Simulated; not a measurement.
# P2Fe2Se6, PBE0: a self-consistent calculation at fixed positions

Program: an electronic-structure code (development build), plane waves with its own PAW datasets. The cell is strained, with displaced atoms. It was generated, and needn't be a real material.

## Input

Lengths are in Å, energies in eV and positions fractional. Keys for the starting density, mixing and convergence are left out.

```yaml
crystal:
  lattice:
    - [6.050584, -0.02076, -0.045451]
    - [-3.04327, 5.308772, -0.010181]
    - [-3.079166, 1.736482, 6.310889]
  atoms:
    - { symbol: P, position: [0.505962, 0.407127, 0.679756] }
    - { symbol: Fe, position: [0.812191, 0.099933, 0.53175] }
    - { symbol: Fe, position: [0.148567, 0.822566, 0.510728] }
    - { symbol: Se, position: [0.582021, 0.079641, 0.76727] }
    - { symbol: Se, position: [0.963767, 0.822254, 0.726948] }
    - { symbol: Se, position: [0.230428, 0.503607, 0.715132] }
    - { symbol: P, position: [0.463779, 0.607755, 0.278441] }
    - { symbol: Se, position: [0.426732, 0.943228, 0.227545] }
    - { symbol: Se, position: [0.136658, 0.254799, 0.234755] }
    - { symbol: Se, position: [0.797097, 0.612777, 0.269735] }
kpoints:
  mp_grid: { grid: [2, 2, 2], shift: [0, 0, 0] }
magnetization:
  spin_polarized: false
scf:
  occupations: { method: fermi_dirac, width: 0.0635 }
hamiltonian:
  pseudopotentials: { kind: paw }
  xc: pbe0
basis:
  ecutwfc: 420
```

## Result

The hybrid ran on the mesh above. Its free energy and density were then corrected to a 4×4×3 mesh, by adding the change that a PBE run showed between the two meshes.

- Free energy: -43289.3473 eV per cell, -4328.9347 eV per atom (its zero depends on the PAW datasets)
- Valence electrons: 138
- k-points at the start of the run: 8
- Spin: not polarised

Electrons near each atom are the smooth valence density's integral over a sphere (radii in Å: P 1.39, Fe 1.40, Se 1.40). The spheres may overlap, only waves up to 11 Å⁻¹ are summed, and the values aren't ionic charges.

| Atom | Electrons |
|---|---|
| P 1 | 4.90 |
| Fe 2 | 15.80 |
| Fe 3 | 16.36 |
| Se 4 | 15.28 |
| Se 5 | 15.42 |
| Se 6 | 15.49 |
| P 7 | 5.53 |
| Se 8 | 15.31 |
| Se 9 | 15.23 |
| Se 10 | 15.43 |

Long-wave Fourier components of the smooth valence density, as its integral over the cell times exp(-iG·r), in electrons:

| h k l | d, Å | Re | Im |
|---|---|---|---|
| 0 0 1 | 6.298 | -33.3 | 3.26 |
| 0 1 0 | 5.118 | 18.4 | 10.7 |
| 1 -1 -1 | 5.085 | 9.17 | 10.0 |
| 1 0 0 | 5.023 | 10.9 | -6.01 |
| 1 0 -1 | 4.619 | -13.6 | -5.55 |
| 0 1 1 | 4.596 | -10.6 | -3.14 |
| 1 -1 0 | 4.589 | -9.89 | 0.17 |
| 0 1 -1 | 3.548 | -6.36 | -12.3 |
| 1 -1 -2 | 3.530 | -14.3 | 1.32 |
| 1 0 1 | 3.475 | -16.7 | 2.19 |
| 0 0 2 | 3.149 | -44.5 | -15.1 |
| 1 0 -2 | 3.093 | 18.3 | 11.4 |
| 1 -1 1 | 3.061 | -1.40 | -7.75 |
| 1 -2 -1 | 3.059 | -17.7 | -16.7 |

This state isn't known to be the ground state.
